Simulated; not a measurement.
# Si4O8, a composed functional: a self-consistent calculation at fixed positions

Program: an electronic-structure code (development build), plane waves with its own PAW datasets. The cell matches entry 9006306 of the Crystallography Open Database, at 1.031 times its volume per atom.

## Input

Lengths are in Å, energies in eV and positions fractional. Keys for the starting density, mixing and convergence are left out.

```yaml
crystal:
  lattice:
    - [4.20249325, 0.0, 0.0]
    - [0.0, 4.17107935, 0.0]
    - [-1.47846349, 0.0, 7.34875212]
  atoms:
    - { symbol: Si, position: [0.18244, 0.0, 0.69651] }
    - { symbol: Si, position: [0.81756, 0.0, 0.30349] }
    - { symbol: Si, position: [0.38098, 0.58564, 0.17797] }
    - { symbol: Si, position: [0.61902, 0.58564, 0.82203] }
    - { symbol: O, position: [0.02399, 0.752, 0.18927] }
    - { symbol: O, position: [0.97601, 0.752, 0.81073] }
    - { symbol: O, position: [0.5, 0.73859, 0.0] }
    - { symbol: O, position: [0.38562, 0.71473, 0.64074] }
    - { symbol: O, position: [0.61438, 0.71473, 0.35926] }
    - { symbol: O, position: [0.0, 0.15907, 0.5] }
    - { symbol: O, position: [0.48963, 0.20196, 0.18802] }
    - { symbol: O, position: [0.51037, 0.20196, 0.81198] }
kpoints:
  mp_grid: { grid: [5, 4, 3], shift: [0.0, 0.5, 0.5] }
magnetization:
  spin_polarized: false
scf:
  occupations: { method: fermi_dirac, width: 0.0148 }
  lower_state_search: "off"
hamiltonian:
  pseudopotentials: { kind: paw }
  xc: { exchange: { rpw86: 0.72, b88: 0.28 }, correlation: vwn5 }
basis:
  ecutwfc: 420
```

## Result

- Free energy: -7283.8798 eV per cell, -606.9900 eV per atom (its zero depends on the PAW datasets)
- Energy extrapolated to zero smearing: -7283.8798 eV per cell
- Valence electrons: 64
- k-points at the start of the run: 16
- Spin: not polarised

Electrons near each atom are the smooth valence density's integral over a sphere (radii in Å: Si 1.40, O 0.95). The spheres may overlap, only waves up to 11 Å⁻¹ are summed, and the values aren't ionic charges.

| Atom | Electrons |
|---|---|
| Si 1 | 6.76 |
| Si 2 | 6.76 |
| Si 3 | 6.93 |
| Si 4 | 6.93 |
| O 5 | 5.96 |
| O 6 | 5.96 |
| O 7 | 6.04 |
| O 8 | 6.11 |
| O 9 | 6.11 |
| O 10 | 5.95 |
| O 11 | 5.95 |
| O 12 | 5.95 |

Long-wave Fourier components of the smooth valence density, as its integral over the cell times exp(-iG·r), in electrons:

| h k l | d, Å | Re | Im |
|---|---|---|---|
| 0 0 1 | 7.349 | 1.90 | 0.00 |
| 0 1 0 | 4.171 | 3.89 | 13.8 |
| 1 0 0 | 4.120 | -9.51 | 0.00 |
| 1 0 -1 | 3.941 | -11.1 | 0.00 |
| 0 0 2 | 3.674 | -10.2 | 0.00 |
| 0 1 1 | 3.627 | -2.32 | 3.75 |
| 0 1 -1 | 3.627 | -2.32 | 3.75 |
| 1 0 1 | 3.325 | -2.58 | 0.00 |
| 1 0 -2 | 3.058 | 11.1 | 0.00 |
| 1 1 0 | 2.931 | 3.46 | 2.08 |
| 1 -1 0 | 2.931 | 3.46 | -2.08 |
| 1 1 -1 | 2.864 | -4.40 | 6.48 |
| 1 -1 -1 | 2.864 | -4.40 | -6.48 |
| 0 1 2 | 2.757 | 0.24 | -2.01 |

This state isn't known to be the ground state.
